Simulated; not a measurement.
# Re4V2, a composed functional: a self-consistent calculation at fixed positions

Program: an electronic-structure code (development build), plane waves with its own PAW datasets. The cell is a known structure type with other elements put in, at an estimated volume. It was generated, and needn't be a real material.

## Input

Lengths are in Å, energies in eV and positions fractional. Keys for the starting density, mixing and convergence are left out.

```yaml
crystal:
  lattice:
    - [0.0, 3.455155, 3.455155]
    - [3.455155, 0.0, 3.455155]
    - [3.455155, 3.455155, 0.0]
  atoms:
    - { symbol: Re, position: [0.625, 0.625, 0.625] }
    - { symbol: Re, position: [0.125, 0.625, 0.625] }
    - { symbol: Re, position: [0.625, 0.625, 0.125] }
    - { symbol: Re, position: [0.625, 0.125, 0.625] }
    - { symbol: V, position: [0.0, 0.0, 0.0] }
    - { symbol: V, position: [0.25, 0.25, 0.25] }
kpoints:
  mp_grid: { grid: [5, 5, 5], shift: [0.0, 0.0, 0.0] }
magnetization:
  spin_polarized: false
scf:
  occupations: { method: fermi_dirac, width: 0.0546 }
  lower_state_search: "off"
hamiltonian:
  pseudopotentials: { kind: paw }
  xc: { exchange: { pbe: 0.39, rpw86: 0.61 }, correlation: lyp }
basis:
  ecutwfc: 420
```

## Result

- Free energy: -49449.2847 eV per cell, -8241.5475 eV per atom (its zero depends on the PAW datasets)
- Energy extrapolated to zero smearing: -49449.2435 eV per cell
- Valence electrons: 86
- k-points at the start of the run: 10
- Spin: not polarised

Electrons near each atom are the smooth valence density's integral over a sphere (radii in Å: Re 1.40, V 1.40). The spheres may overlap, only waves up to 11 Å⁻¹ are summed, and the values aren't ionic charges.

| Atom | Electrons |
|---|---|
| Re 1 | 14.64 |
| Re 2 | 14.64 |
| Re 3 | 14.64 |
| Re 4 | 14.64 |
| V 5 | 12.36 |
| V 6 | 12.36 |

Long-wave Fourier components of the smooth valence density, as its integral over the cell times exp(-iG·r), in electrons:

| h k l | d, Å | Re | Im |
|---|---|---|---|
| 0 0 1 | 3.990 | -4.95 | 4.95 |
| 0 1 0 | 3.990 | -4.95 | 4.95 |
| 1 0 0 | 3.990 | -4.95 | 4.95 |
| 1 1 1 | 3.990 | -4.95 | -4.95 |
| 0 1 -1 | 2.443 | 14.1 | 0.00 |
| 1 0 -1 | 2.443 | 14.1 | 0.00 |
| 1 1 2 | 2.443 | 14.1 | 0.00 |
| 1 2 1 | 2.443 | 14.1 | 0.00 |
| 1 -1 0 | 2.443 | 14.1 | 0.00 |
| 2 1 1 | 2.443 | 14.1 | 0.00 |
| 0 1 2 | 2.083 | 12.9 | 12.9 |
| 0 2 1 | 2.083 | 12.9 | 12.9 |
| 1 0 2 | 2.083 | 12.9 | 12.9 |
| 1 1 -1 | 2.083 | 12.9 | -12.9 |

This state isn't known to be the ground state.
